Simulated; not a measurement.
# Zn6Nd2Ge3, PBE: a self-consistent calculation at fixed positions

Program: an electronic-structure code (development build), plane waves with its own PAW datasets. The cell matches entry 1533558 of the Crystallography Open Database, at 0.981 times its volume per atom.

## Input

Lengths are in Å, energies in eV and positions fractional. Keys for the starting density, mixing and convergence are left out.

```yaml
crystal:
  lattice:
    - [7.58916872, 0.0, 0.0]
    - [-3.79458436, 6.57241407, 0.0]
    - [0.0, 0.0, 4.05571106]
  atoms:
    - { symbol: Zn, position: [0.1897, 0.0, 0.0] }
    - { symbol: Zn, position: [0.8103, 0.8103, 0.0] }
    - { symbol: Zn, position: [0.0, 0.1897, 0.0] }
    - { symbol: Nd, position: [0.3333, 0.6667, 0.0] }
    - { symbol: Nd, position: [0.6667, 0.3333, 0.0] }
    - { symbol: Ge, position: [0.3827, 0.0, 0.5] }
    - { symbol: Ge, position: [0.6173, 0.6173, 0.5] }
    - { symbol: Ge, position: [0.0, 0.3827, 0.5] }
    - { symbol: Zn, position: [0.7112, 0.0, 0.5] }
    - { symbol: Zn, position: [0.2888, 0.2888, 0.5] }
    - { symbol: Zn, position: [0.0, 0.7112, 0.5] }
kpoints:
  mp_grid: { grid: [3, 3, 5], shift: [0.0, 0.0, 0.5] }
magnetization:
  spin_polarized: true
scf:
  occupations: { method: fermi_dirac, width: 0.0623 }
hamiltonian:
  pseudopotentials: { kind: paw }
  xc: pbe
basis:
  ecutwfc: 420
```

## Result

- Free energy: -47465.5421 eV per cell, -4315.0493 eV per atom (its zero depends on the PAW datasets)
- Energy extrapolated to zero smearing: -47465.4974 eV per cell
- Valence electrons: 142
- k-points at the start of the run: 23 (the crystal's symmetry wasn't imposed)
- Spin: collinear
- Total spin moment of the cell: about 6.7 μB

Electrons near each atom are the smooth valence density's integral over a sphere (radii in Å: Zn 1.40, Nd 1.40, Ge 1.40). The spheres may overlap, only waves up to 11 Å⁻¹ are summed, and the values aren't ionic charges. The spin moments are the program's own, from other spheres that don't overlap.

| Atom | Electrons | Spin moment, μB |
|---|---|---|
| Zn 1 | 11.47 | -0.01 |
| Zn 2 | 11.47 | -0.01 |
| Zn 3 | 11.47 | -0.01 |
| Nd 4 | 11.60 | 3.27 |
| Nd 5 | 11.60 | 3.27 |
| Ge 6 | 13.17 | -0.01 |
| Ge 7 | 13.17 | -0.02 |
| Ge 8 | 13.17 | -0.01 |
| Zn 9 | 11.34 | 0.00 |
| Zn 10 | 11.35 | 0.00 |
| Zn 11 | 11.34 | 0.00 |

Long-wave Fourier components of the smooth valence density, as its integral over the cell times exp(-iG·r), in electrons:

| h k l | d, Å | Re | Im |
|---|---|---|---|
| 0 1 0 | 6.572 | 7.01 | 0.00 |
| 1 0 0 | 6.572 | 7.01 | 0.00 |
| 1 -1 0 | 6.572 | 7.00 | 0.00 |
| 0 0 1 | 4.056 | -15.8 | 0.00 |
| 1 1 0 | 3.795 | -11.0 | -13.9 |
| 1 -2 0 | 3.795 | -11.0 | -13.9 |
| 2 -1 0 | 3.795 | -11.0 | 13.9 |
| 0 1 1 | 3.451 | 8.50 | 0.00 |
| 0 1 -1 | 3.451 | 8.49 | 0.00 |
| 1 0 1 | 3.451 | 8.49 | 0.00 |
| 1 0 -1 | 3.451 | 8.50 | 0.00 |
| 1 -1 1 | 3.451 | 8.49 | 0.00 |
| 1 -1 -1 | 3.451 | 8.48 | 0.00 |
| 0 2 0 | 3.286 | -5.93 | 0.00 |

This state isn't known to be the ground state. An open f shell has many self-consistent states, and a run often ends in a higher one.
